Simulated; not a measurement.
# InLi2AuCaMg2Bi2, r2SCAN: a self-consistent calculation at fixed positions

Program: an electronic-structure code (development build), plane waves with its own PAW datasets. The cell is a stack of two films. It was generated, and needn't be a real material.

## Input

Lengths are in Å, energies in eV and positions fractional. Keys for the starting density, mixing and convergence are left out.

```yaml
crystal:
  lattice:
    - [4.554652, 0.014278, -0.014457]
    - [-2.264961, 4.02263, 0.030636]
    - [-0.039352, 0.073569, 12.358434]
  atoms:
    - { symbol: In, position: [0.530904, 0.499729, 0.262705] }
    - { symbol: Li, position: [0.603389, 0.559564, 0.033285] }
    - { symbol: Au, position: [0.280615, 0.923484, 0.180778] }
    - { symbol: Li, position: [0.883787, 0.195629, 0.117931] }
    - { symbol: Ca, position: [0.18943, 0.027443, 0.393762] }
    - { symbol: Mg, position: [0.449076, 0.703432, 0.796979] }
    - { symbol: Mg, position: [0.869099, 0.470042, 0.63155] }
    - { symbol: Bi, position: [0.447454, 0.69906, 0.577336] }
    - { symbol: Bi, position: [0.883939, 0.462058, 0.886877] }
kpoints:
  mp_grid: { grid: [5, 5, 2], shift: [0.0, 0.5, 0.0] }
magnetization:
  spin_polarized: false
scf:
  occupations: { method: cold, width: 0.0131 }
  lower_state_search: "off"
hamiltonian:
  pseudopotentials: { kind: paw }
  xc: r2scan
basis:
  ecutwfc: 500
```

## Result

- Free energy: -49683.0304 eV per cell, -5520.3367 eV per atom (its zero depends on the PAW datasets)
- Energy extrapolated to zero smearing: -49683.0302 eV per cell
- Valence electrons: 98
- k-points at the start of the run: 26
- Spin: not polarised

Electrons near each atom are the smooth valence density's integral over a sphere (radii in Å: In 1.40, Li 1.40, Au 1.40, Ca 1.40, Mg 1.40, Bi 1.40). The spheres may overlap, only waves up to 11 Å⁻¹ are summed, and the values aren't ionic charges.

| Atom | Electrons |
|---|---|
| In 1 | 11.67 |
| Li 2 | 2.78 |
| Au 3 | 17.96 |
| Li 4 | 2.70 |
| Ca 5 | 8.54 |
| Mg 6 | 9.06 |
| Mg 7 | 9.10 |
| Bi 8 | 13.22 |
| Bi 9 | 13.09 |

Long-wave Fourier components of the smooth valence density, as its integral over the cell times exp(-iG·r), in electrons:

| h k l | d, Å | Re | Im |
|---|---|---|---|
| 0 0 1 | 12.358 | -1.32 | -5.08 |
| 0 0 2 | 6.179 | -16.6 | -8.34 |
| 0 0 3 | 4.119 | -15.2 | 23.2 |
| 0 1 0 | 4.029 | -14.6 | 17.7 |
| 1 0 0 | 3.976 | -13.7 | -9.15 |
| 1 -1 0 | 3.954 | -10.6 | -8.80 |
| 0 1 1 | 3.844 | -5.57 | -26.1 |
| 0 1 -1 | 3.818 | 4.49 | 17.7 |
| 1 0 1 | 3.785 | -12.4 | 10.8 |
| 1 0 -1 | 3.784 | 23.2 | -1.91 |
| 1 -1 -1 | 3.779 | 11.5 | 7.39 |
| 1 -1 1 | 3.754 | -27.5 | -19.5 |
| 0 1 2 | 3.393 | 7.93 | -9.32 |
| 0 1 -2 | 3.357 | -7.62 | -0.45 |

This state isn't known to be the ground state.
